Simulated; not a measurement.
# Cu2O4Cr2, r2SCAN +U with spin-orbit coupling: a self-consistent calculation at fixed positions

Program: an electronic-structure code (development build), plane waves with its own PAW datasets. The cell is strained, with displaced atoms. It was generated, and needn't be a real material.

## Input

Lengths are in Å, energies in eV and positions fractional. Keys for the starting density, mixing and convergence are left out.

```yaml
crystal:
  lattice:
    - [2.956039, 0.00873, 0.018462]
    - [-1.470459, 2.548015, -0.014753]
    - [0.070768, -0.02444, 11.284289]
  atoms:
    - { symbol: Cu, position: [0.325548, 0.673976, 0.253012], spin: 1, spin_axis: [0.00627, -0.00217, 0.99998] }
    - { symbol: Cu, position: [0.665303, 0.292894, 0.746352], spin: -1, spin_axis: [0.00627, -0.00217, 0.99998] }
    - { symbol: O, position: [0.323475, 0.706805, 0.086165] }
    - { symbol: O, position: [0.654243, 0.319932, 0.586684] }
    - { symbol: O, position: [0.350854, 0.663616, 0.413039] }
    - { symbol: O, position: [0.668405, 0.336079, 0.917416] }
    - { symbol: Cr, position: [0.971196, 0.970465, 0.997859], spin: 3, spin_axis: [0.00627, -0.00217, 0.99998] }
    - { symbol: Cr, position: [0.999564, 0.014051, 0.504594], spin: -3, spin_axis: [0.00627, -0.00217, 0.99998] }
kpoints:
  mp_grid: { grid: [7, 7, 2], shift: [0.0, 0.5, 0.0] }
magnetization:
  noncollinear: true
  spin_orbit: true
scf:
  occupations: { method: cold, width: 0.0434 }
hamiltonian:
  pseudopotentials: { kind: paw_fr }
  xc: r2scan
  hubbard:
    projectors: all-electron-ortho-atomic
    sites:
      - { species: Cr, l: d, u_eff: 4.25 }
      - { species: Cu, l: d, u_eff: 1.41 }
basis:
  ecutwfc: 500
```

## Result

- Free energy: -22294.8911 eV per cell, -2786.8614 eV per atom (its zero depends on the PAW datasets)
- Energy extrapolated to zero smearing: -22294.8911 eV per cell
- Valence electrons: 90
- k-points at the start of the run: 98
- Spin: spinor wavefunctions
- Total spin moment of the cell: about (0.0, 0.0, 0.0) μB

Electrons near each atom are the smooth valence density's integral over a sphere (radii in Å: Cu 1.40, O 0.95, Cr 1.40). The spheres may overlap, only waves up to 11 Å⁻¹ are summed, and the values aren't ionic charges. The spin moments are the program's own, under a smooth weight round each atom that overlaps its neighbours', so an atom can show some of a neighbour's spin and they needn't add up to the total.

| Atom | Electrons | Spin moment (x, y, z), μB |
|---|---|---|
| Cu 1 | 18.97 | 0.00, 0.00, 0.01 |
| Cu 2 | 18.92 | 0.00, 0.00, 0.00 |
| O 3 | 5.85 | 0.00, 0.00, 0.39 |
| O 4 | 5.90 | 0.00, 0.00, -0.43 |
| O 5 | 5.85 | 0.00, 0.00, -0.34 |
| O 6 | 5.87 | 0.00, 0.00, 0.45 |
| Cr 7 | 14.43 | 0.02, -0.01, 2.67 |
| Cr 8 | 14.28 | -0.02, 0.01, -2.69 |

Eigenvalues of the Hubbard occupation matrices (spin and orbital together):

- Cu 1 3d: 0.86 0.87 0.99 0.99 0.99 0.99 1.00 1.00 1.00 1.00
- Cu 2 3d: 0.87 0.87 0.99 0.99 0.99 0.99 1.00 1.00 1.00 1.00
- Cr 7 3d: 0.07 0.08 0.08 0.22 0.24 0.30 0.31 0.98 0.98 0.99
- Cr 8 3d: 0.07 0.07 0.08 0.22 0.23 0.31 0.31 0.98 0.99 0.99

Long-wave Fourier components of the smooth valence density, as the integral over the cell of the density times exp(-iG·r), in electrons:

| h k l | d, Å | Re | Im |
|---|---|---|---|
| 0 0 1 | 11.284 | -0.66 | 0.42 |
| 0 0 2 | 5.642 | 0.00 | -0.62 |
| 0 0 3 | 3.761 | 2.49 | 1.33 |
| 0 0 4 | 2.821 | 36.6 | -0.13 |
| 1 0 0 | 2.565 | -4.92 | 1.14 |
| 0 1 0 | 2.552 | -0.28 | 0.00 |
| 1 -1 0 | 2.551 | -9.11 | 1.43 |
| 1 0 1 | 2.506 | -29.2 | 0.98 |
| 1 0 -1 | 2.496 | 30.9 | 1.61 |
| 1 -1 1 | 2.495 | 26.2 | -2.56 |
| 0 1 -1 | 2.492 | -31.1 | 0.16 |
| 0 1 1 | 2.487 | 32.2 | 5.38 |
| 1 -1 -1 | 2.482 | -27.7 | -0.78 |
| 1 0 2 | 2.342 | 24.5 | 1.55 |

This state isn't known to be the ground state.
